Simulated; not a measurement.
# AsF6I, HSE06: a self-consistent calculation at fixed positions

Program: an electronic-structure code (development build), plane waves with its own PAW datasets. The cell is a known structure type with other elements put in, then strained and with its atoms displaced. It was generated, and needn't be a real material.

## Input

Lengths are in Å, energies in eV and positions fractional. Keys for the starting density, mixing and convergence are left out.

```yaml
crystal:
  lattice:
    - [5.694768, 0.001609, 0.010567]
    - [-2.845991, 4.965133, -0.027736]
    - [0.008165, -3.332931, 4.978404]
  atoms:
    - { symbol: As, position: [0.00097, 0.011083, 0.019518] }
    - { symbol: F, position: [0.240524, 0.888405, 0.750348] }
    - { symbol: F, position: [0.867135, 0.109836, 0.762514] }
    - { symbol: F, position: [0.668594, 0.525093, 0.772844] }
    - { symbol: F, position: [0.753831, 0.118922, 0.246628] }
    - { symbol: F, position: [0.143446, 0.883575, 0.238941] }
    - { symbol: F, position: [0.363697, 0.503399, 0.265629] }
    - { symbol: I, position: [0.501558, 0.012099, 0.501231] }
kpoints:
  mp_grid: { grid: [2, 3, 2], shift: [0, 0, 0] }
magnetization:
  spin_polarized: false
scf:
  occupations: { method: fermi_dirac }
hamiltonian:
  pseudopotentials: { kind: paw }
  xc: hse06
basis:
  ecutwfc: 420
```

## Result

The hybrid ran on the mesh above. Its free energy and density were then corrected to a 4×5×4 mesh, by adding the change that a PBE run showed between the two meshes.

- Free energy: -17215.0746 eV per cell, -2151.8843 eV per atom (its zero depends on the PAW datasets)
- Valence electrons: 74
- k-points at the start of the run: 8
- Spin: not polarised

Electrons near each atom are the smooth valence density's integral over a sphere (radii in Å: As 1.40, F 0.96, I 1.40). The spheres may overlap, only waves up to 11 Å⁻¹ are summed, and the values aren't ionic charges.

| Atom | Electrons |
|---|---|
| As 1 | 13.64 |
| F 2 | 6.68 |
| F 3 | 6.67 |
| F 4 | 6.70 |
| F 5 | 6.70 |
| F 6 | 6.70 |
| F 7 | 6.68 |
| I 8 | 14.78 |

Long-wave Fourier components of the smooth valence density, as its integral over the cell times exp(-iG·r), in electrons:

| h k l | d, Å | Re | Im |
|---|---|---|---|
| 0 0 1 | 4.963 | 0.29 | -1.37 |
| 0 1 -1 | 4.723 | 0.63 | 1.00 |
| 1 0 0 | 4.688 | 0.57 | 0.52 |
| 1 -1 0 | 4.677 | -1.01 | -0.50 |
| 1 -1 1 | 4.130 | 30.4 | -0.09 |
| 1 0 -1 | 4.120 | 31.0 | 1.07 |
| 0 1 0 | 4.114 | 29.8 | -0.63 |
| 0 1 -2 | 2.991 | 13.0 | 2.83 |
| 1 0 1 | 2.971 | 13.8 | 1.15 |
| 1 -1 -1 | 2.962 | 13.3 | 0.83 |
| 1 1 -1 | 2.863 | 4.88 | 0.39 |
| 1 -2 1 | 2.861 | 4.08 | 2.52 |
| 2 -1 0 | 2.847 | 5.08 | 0.95 |
| 1 -1 2 | 2.559 | -0.63 | -0.12 |

This state isn't known to be the ground state.
